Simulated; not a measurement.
# Ho2As2, PBE: a self-consistent calculation at fixed positions

Program: an electronic-structure code (development build), plane waves with its own PAW datasets. The cell is a known structure type with other elements put in, at an estimated volume. It was generated, and needn't be a real material.

## Input

Lengths are in Å, energies in eV and positions fractional. Keys for the starting density, mixing and convergence are left out.

```yaml
crystal:
  lattice:
    - [2.87794924, 2.87794924, 0.0]
    - [-2.87794924, 2.87794924, 0.0]
    - [0.0, 0.0, 5.75589848]
  atoms:
    - { symbol: Ho, position: [0.0, 0.0, 0.0], spin: 4.0 }
    - { symbol: Ho, position: [0.5, 0.5, 0.5], spin: -4.0 }
    - { symbol: As, position: [0.0, 0.0, 0.5] }
    - { symbol: As, position: [0.5, 0.5, 0.0] }
kpoints:
  mp_grid: { grid: [5, 5, 3], shift: [0.5, 0.5, 0.0] }
magnetization:
  spin_polarized: true
scf:
  occupations: { method: fermi_dirac, width: 0.0105 }
hamiltonian:
  pseudopotentials: { kind: paw }
  xc: pbe
basis:
  ecutwfc: 420
```

## Result

- Free energy: -32356.3974 eV per cell, -8089.0993 eV per atom (its zero depends on the PAW datasets)
- Energy extrapolated to zero smearing: -32356.3973 eV per cell
- Valence electrons: 72
- k-points at the start of the run: 38 (the crystal's symmetry wasn't imposed)
- Spin: collinear
- Total spin moment of the cell: about 0.0 μB

Electrons near each atom are the smooth valence density's integral over a sphere (radii in Å: Ho 1.40, As 1.40). The spheres may overlap, only waves up to 11 Å⁻¹ are summed, and the values aren't ionic charges. The spin moments are the program's own, from other spheres that don't overlap.

| Atom | Electrons | Spin moment, μB |
|---|---|---|
| Ho 1 | 18.83 | 3.77 |
| Ho 2 | 18.83 | -3.77 |
| As 3 | 14.25 | 0.00 |
| As 4 | 14.25 | 0.00 |

Long-wave Fourier components of the smooth valence density, as its integral over the cell times exp(-iG·r), in electrons:

| h k l | d, Å | Re | Im |
|---|---|---|---|
| 0 1 1 | 3.323 | 7.12 | 0.00 |
| 0 1 -1 | 3.323 | 7.12 | 0.00 |
| 1 0 1 | 3.323 | 7.12 | 0.00 |
| 1 0 -1 | 3.323 | 7.12 | 0.00 |
| 0 0 2 | 2.878 | 45.8 | 0.00 |
| 1 1 0 | 2.878 | 45.8 | 0.00 |
| 1 -1 0 | 2.878 | 45.8 | 0.00 |
| 0 2 0 | 2.035 | 33.5 | 0.00 |
| 1 1 2 | 2.035 | 33.5 | 0.00 |
| 1 1 -2 | 2.035 | 33.5 | 0.00 |
| 1 -1 2 | 2.035 | 33.5 | 0.00 |
| 1 -1 -2 | 2.035 | 33.5 | 0.00 |
| 2 0 0 | 2.035 | 33.5 | 0.00 |
| 0 1 3 | 1.736 | 3.30 | 0.00 |

This state isn't known to be the ground state. An open f shell has many self-consistent states, and a run often ends in a higher one.
